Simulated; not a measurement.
# C5SH8, PBE: a self-consistent calculation at fixed positions

Program: an electronic-structure code (development build), plane waves with its own PAW datasets. The system is an isolated atom, molecule or cluster in a periodic box.

## Input

Lengths are in Å, energies in eV and positions fractional. Keys for the starting density, mixing and convergence are left out.

```yaml
crystal:
  lattice:
    - [15.244472, 0.0, 0.0]
    - [0.0, 14.209757, 0.0]
    - [0.0, 0.0, 17.062153]
  atoms:
    - { symbol: C, position: [0.405846425, 0.513199609, 0.381381096] }
    - { symbol: C, position: [0.495517848, 0.461609128, 0.405484799] }
    - { symbol: S, position: [0.580204389, 0.492326569, 0.336584127] }
    - { symbol: C, position: [0.52334592, 0.490950701, 0.489347302] }
    - { symbol: C, position: [0.543922702, 0.51585251, 0.554243531] }
    - { symbol: C, position: [0.571623288, 0.543853836, 0.636764349] }
    - { symbol: H, position: [0.388843988, 0.484468272, 0.330000457] }
    - { symbol: H, position: [0.360273919, 0.494977823, 0.425690017] }
    - { symbol: H, position: [0.421417015, 0.57964963, 0.381190181] }
    - { symbol: H, position: [0.483313001, 0.386508059, 0.403875759] }
    - { symbol: H, position: [0.608439203, 0.400706309, 0.321892886] }
    - { symbol: H, position: [0.538151444, 0.496520792, 0.678107114] }
    - { symbol: H, position: [0.548163202, 0.613491941, 0.646690585] }
    - { symbol: H, position: [0.639726081, 0.536379182, 0.641829184] }
kpoints:
  mp_grid: { grid: [1, 1, 1], shift: [0.0, 0.0, 0.0] }
magnetization:
  spin_polarized: false
scf:
  occupations: { method: fermi_dirac }
  lower_state_search: "off"
hamiltonian:
  pseudopotentials: { kind: paw }
  xc: pbe
basis:
  ecutwfc: 420
```

## Result

- Free energy: -2282.2037 eV per cell, -163.0146 eV per atom (its zero depends on the PAW datasets)
- Energy extrapolated to zero smearing: -2282.2037 eV per cell
- Valence electrons: 34
- k-points at the start of the run: 1
- Spin: not polarised

Electrons near each atom are the smooth valence density's integral over a sphere (radii in Å: C 1.06, S 1.32, H 0.66). The spheres may overlap, only waves up to 11 Å⁻¹ are summed, and the values aren't ionic charges.

| Atom | Electrons |
|---|---|
| C 1 | 4.81 |
| C 2 | 4.41 |
| S 3 | 5.63 |
| C 4 | 4.52 |
| C 5 | 4.53 |
| C 6 | 4.66 |
| H 7 | 1.00 |
| H 8 | 0.91 |
| H 9 | 1.04 |
| H 10 | 0.89 |
| H 11 | 0.72 |
| H 12 | 0.86 |
| H 13 | 0.90 |
| H 14 | 0.92 |

Long-wave Fourier components of the smooth valence density, as its integral over the cell times exp(-iG·r), in electrons:

| h k l | d, Å | Re | Im |
|---|---|---|---|
| 0 0 1 | 17.062 | -24.4 | -6.86 |
| 1 0 0 | 15.245 | -29.9 | 3.85 |
| 0 1 0 | 14.210 | -32.1 | 0.38 |
| 1 0 1 | 11.368 | 19.3 | 3.57 |
| 1 0 -1 | 11.368 | 24.1 | -7.71 |
| 0 1 1 | 10.919 | 20.4 | 6.32 |
| 0 1 -1 | 10.919 | 25.7 | -6.73 |
| 1 1 0 | 10.394 | 28.0 | -3.76 |
| 1 -1 0 | 10.394 | 28.4 | -3.31 |
| 1 1 1 | 8.877 | -15.6 | -4.55 |
| 1 1 -1 | 8.877 | -25.0 | 8.51 |
| 1 -1 1 | 8.877 | -20.7 | -2.33 |
| 1 -1 -1 | 8.877 | -20.6 | 6.03 |
| 0 0 2 | 8.531 | 4.23 | 7.91 |

This state isn't known to be the ground state.
